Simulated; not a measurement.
# S8Pd8, PBE: a self-consistent calculation at fixed positions

Program: an electronic-structure code (development build), plane waves with its own PAW datasets. The cell is a slab in vacuum. It was generated, and needn't be a real material.

## Input

Lengths are in Å, energies in eV and positions fractional. Keys for the starting density, mixing and convergence are left out.

```yaml
crystal:
  lattice:
    - [10.975565, 0.0, 0.0]
    - [0.673459, -3.82389, 0.0]
    - [0.0, 0.0, 23.51679542]
  atoms:
    - { symbol: S, position: [0.237287, 0.371121, 0.37754145] }
    - { symbol: S, position: [0.792556, 0.620112, 0.44281662] }
    - { symbol: S, position: [0.336915, 0.824522, 0.51268754] }
    - { symbol: S, position: [0.889597, 0.02973, 0.57976363] }
    - { symbol: S, position: [0.491946, 0.768553, 0.3909002] }
    - { symbol: S, position: [0.049678, 0.977377, 0.45327976] }
    - { symbol: S, position: [0.593829, 0.207454, 0.51995966] }
    - { symbol: S, position: [0.154437, 0.416718, 0.58910283] }
    - { symbol: Pd, position: [0.871828, 0.049657, 0.38164639] }
    - { symbol: Pd, position: [0.420938, 0.284391, 0.45049416] }
    - { symbol: Pd, position: [0.967623, 0.531868, 0.51728252] }
    - { symbol: Pd, position: [0.51873, 0.742502, 0.58690035] }
    - { symbol: Pd, position: [0.646807, 0.166853, 0.41455592] }
    - { symbol: Pd, position: [0.194948, 0.397464, 0.48558001] }
    - { symbol: Pd, position: [0.747815, 0.617573, 0.55233838] }
    - { symbol: Pd, position: [0.29706, 0.845151, 0.62245855] }
kpoints:
  mp_grid: { grid: [2, 5, 1], shift: [0.5, 0.0, 0.0] }
magnetization:
  spin_polarized: false
scf:
  occupations: { method: fermi_dirac }
hamiltonian:
  pseudopotentials: { kind: paw }
  xc: pbe
basis:
  ecutwfc: 420
```

## Result

- Free energy: -62994.7826 eV per cell, -3937.1739 eV per atom (its zero depends on the PAW datasets)
- Energy extrapolated to zero smearing: -62994.5566 eV per cell
- Valence electrons: 192
- k-points at the start of the run: 5
- Spin: not polarised

Electrons near each atom are the smooth valence density's integral over a sphere (radii in Å: S 1.32, Pd 1.40). The spheres may overlap, only waves up to 11 Å⁻¹ are summed, and the values aren't ionic charges.

| Atom | Electrons |
|---|---|
| S 1 | 4.94 |
| S 2 | 5.22 |
| S 3 | 5.19 |
| S 4 | 5.14 |
| S 5 | 5.13 |
| S 6 | 5.12 |
| S 7 | 5.20 |
| S 8 | 5.11 |
| Pd 9 | 17.11 |
| Pd 10 | 17.36 |
| Pd 11 | 17.32 |
| Pd 12 | 17.14 |
| Pd 13 | 17.27 |
| Pd 14 | 17.35 |
| Pd 15 | 17.25 |
| Pd 16 | 17.06 |

Long-wave Fourier components of the smooth valence density, as its integral over the cell times exp(-iG·r), in electrons:

| h k l | d, Å | Re | Im |
|---|---|---|---|
| 0 0 1 | 23.517 | -168 | -3.39 |
| 0 0 2 | 11.758 | 107 | 4.60 |
| 1 0 0 | 10.809 | -11.7 | 3.08 |
| 1 0 1 | 9.821 | 22.8 | -8.45 |
| 1 0 -1 | 9.821 | -4.86 | 1.72 |
| 1 0 2 | 7.958 | -19.0 | 8.60 |
| 1 0 -2 | 7.958 | 16.0 | -2.69 |
| 0 0 3 | 7.839 | -37.5 | -3.00 |
| 1 0 3 | 6.346 | -1.77 | 0.59 |
| 1 0 -3 | 6.346 | -15.6 | 0.77 |
| 0 0 4 | 5.879 | -14.1 | -0.12 |
| 2 0 0 | 5.405 | -8.78 | 13.8 |
| 2 0 1 | 5.267 | 7.03 | -12.7 |
| 2 0 -1 | 5.267 | 4.32 | -6.19 |

This state isn't known to be the ground state.
